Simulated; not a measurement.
# CaMnO2, PBE +U: a self-consistent calculation at fixed positions

Program: an electronic-structure code (development build), plane waves with its own PAW datasets. The cell is a known structure type with other elements put in, then strained and with its atoms displaced. It was generated, and needn't be a real material.

## Input

Lengths are in Å, energies in eV and positions fractional. Keys for the starting density, mixing and convergence are left out.

```yaml
crystal:
  lattice:
    - [3.8135, -0.008407, 0.017757]
    - [-0.008407, 3.940632, 0.148606]
    - [0.015308, 0.128116, 3.48058]
  atoms:
    - { symbol: Ca, position: [0.500816, 0.495361, 0.508518] }
    - { symbol: Mn, position: [0.999563, 0.005748, 0.998414] }
    - { symbol: O, position: [0.499578, 0.987704, 0.002617] }
    - { symbol: O, position: [0.0073, 0.494466, 0.994686] }
kpoints:
  mp_grid: { grid: [5, 5, 5], shift: [0.5, 0.5, 0.5] }
magnetization:
  spin_polarized: true
scf:
  occupations: { method: fermi_dirac, width: 0.0341 }
hamiltonian:
  pseudopotentials: { kind: paw }
  xc: pbe
  hubbard:
    projectors: all-electron-ortho-atomic
    sites: [{ species: Mn, l: d, u_eff: 2.95 }]
    double_counting: amf
basis:
  ecutwfc: 420
```

## Result

- Free energy: -6855.0195 eV per cell, -1713.7549 eV per atom (its zero depends on the PAW datasets)
- Energy extrapolated to zero smearing: -6855.0195 eV per cell
- Valence electrons: 37
- k-points at the start of the run: 63
- Spin: collinear
- Total spin moment of the cell: about 1.0 μB

Electrons near each atom are the smooth valence density's integral over a sphere (radii in Å: Ca 1.40, Mn 1.40, O 0.95). The spheres may overlap, only waves up to 11 Å⁻¹ are summed, and the values aren't ionic charges. The spin moments are the program's own, from other spheres that don't overlap.

| Atom | Electrons | Spin moment, μB |
|---|---|---|
| Ca 1 | 8.45 | 0.00 |
| Mn 2 | 15.06 | 0.75 |
| O 3 | 5.73 | 0.04 |
| O 4 | 5.69 | 0.04 |

Eigenvalues of the Hubbard occupation matrices (spin up; spin down):

- Mn 2 3d: 0.09 0.26 0.85 0.99 0.99; 0.08 0.11 0.27 0.86 0.99

Long-wave Fourier components of the smooth valence density, as its integral over the cell times exp(-iG·r), in electrons:

| h k l | d, Å | Re | Im |
|---|---|---|---|
| 0 1 0 | 3.933 | 4.99 | -0.41 |
| 1 0 0 | 3.813 | 5.00 | -0.18 |
| 0 0 1 | 3.473 | 14.6 | 0.54 |
| 1 -1 0 | 2.744 | 6.58 | 0.88 |
| 1 1 0 | 2.731 | 6.54 | -0.51 |
| 0 1 1 | 2.705 | 14.8 | -0.41 |
| 1 0 1 | 2.580 | 14.2 | -0.16 |
| 1 0 -1 | 2.556 | 14.0 | -0.23 |
| 0 1 -1 | 2.512 | 13.7 | 0.34 |
| 1 1 1 | 2.210 | -2.69 | -0.37 |
| 1 -1 -1 | 2.202 | -2.72 | 0.76 |
| 1 -1 1 | 2.107 | -2.47 | 1.18 |
| 1 1 -1 | 2.088 | -2.41 | -0.80 |
| 0 2 0 | 1.966 | 16.8 | 0.32 |

This state isn't known to be the ground state.
